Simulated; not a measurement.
# LiIrCl6, LDA with spin-orbit coupling: a self-consistent calculation at fixed positions

Program: an electronic-structure code (development build), plane waves with its own PAW datasets. The cell is a known structure type with other elements put in, at an estimated volume. It was generated, and needn't be a real material.

## Input

Lengths are in Å, energies in eV and positions fractional. Keys for the starting density, mixing and convergence are left out.

```yaml
crystal:
  lattice:
    - [3.220914, 5.578786, 0.0]
    - [-3.220914, 5.578786, 0.0]
    - [-3.220914, 1.859591, 5.780677]
  atoms:
    - { symbol: Li, position: [0.5, 0.0, 0.5] }
    - { symbol: Ir, position: [0.0, 0.0, 0.0], spin: 1, spin_axis: [-0.46858, 0.27053, 0.84098] }
    - { symbol: Cl, position: [0.238, 0.1248, 0.7609] }
    - { symbol: Cl, position: [0.6372, 0.4771, 0.7609] }
    - { symbol: Cl, position: [0.8857, 0.8763, 0.7609] }
    - { symbol: Cl, position: [0.762, 0.8752, 0.2391] }
    - { symbol: Cl, position: [0.3628, 0.5229, 0.2391] }
    - { symbol: Cl, position: [0.1143, 0.1237, 0.2391] }
kpoints:
  mp_grid: { grid: [4, 4, 3], shift: [0.0, 0.0, 0.5] }
magnetization:
  noncollinear: true
  spin_orbit: true
scf:
  occupations: { method: methfessel_paxton, width: 0.0399 }
hamiltonian:
  pseudopotentials: { kind: paw_fr }
  xc: lda
basis:
  ecutwfc: 420
```

## Result

- Free energy: -18164.8005 eV per cell, -2270.6001 eV per atom (its zero depends on the PAW datasets)
- Energy extrapolated to zero smearing: -18164.8007 eV per cell
- Valence electrons: 62
- k-points at the start of the run: 26
- Spin: spinor wavefunctions, with every site's spin moment under 0.01 μB

Electrons near each atom are the smooth valence density's integral over a sphere (radii in Å: Li 1.40, Ir 1.40, Cl 1.28). The spheres may overlap, only waves up to 11 Å⁻¹ are summed, and the values aren't ionic charges.

| Atom | Electrons |
|---|---|
| Li 1 | 2.56 |
| Ir 2 | 15.75 |
| Cl 3 | 6.11 |
| Cl 4 | 6.11 |
| Cl 5 | 6.11 |
| Cl 6 | 6.11 |
| Cl 7 | 6.11 |
| Cl 8 | 6.11 |

Long-wave Fourier components of the smooth valence density, as its integral over the cell times exp(-iG·r), in electrons:

| h k l | d, Å | Re | Im |
|---|---|---|---|
| 0 0 1 | 5.781 | 14.3 | 0.00 |
| 1 1 0 | 5.311 | 13.5 | 0.00 |
| 0 1 1 | 5.311 | 13.5 | 0.00 |
| 1 0 0 | 5.311 | 13.5 | 0.00 |
| 0 1 0 | 4.692 | 19.7 | 0.00 |
| 1 0 -1 | 4.692 | 19.7 | 0.00 |
| 1 1 1 | 4.692 | 19.7 | 0.00 |
| 1 1 -1 | 3.423 | 9.36 | 0.00 |
| 0 1 2 | 3.423 | 9.36 | 0.00 |
| 1 0 1 | 3.423 | 9.36 | 0.00 |
| 1 -1 -1 | 3.221 | 1.70 | 0.00 |
| 1 2 1 | 3.221 | 1.70 | 0.00 |
| 2 1 0 | 3.221 | 1.70 | 0.00 |
| 0 1 -1 | 2.946 | 6.95 | 0.00 |

This state isn't known to be the ground state.
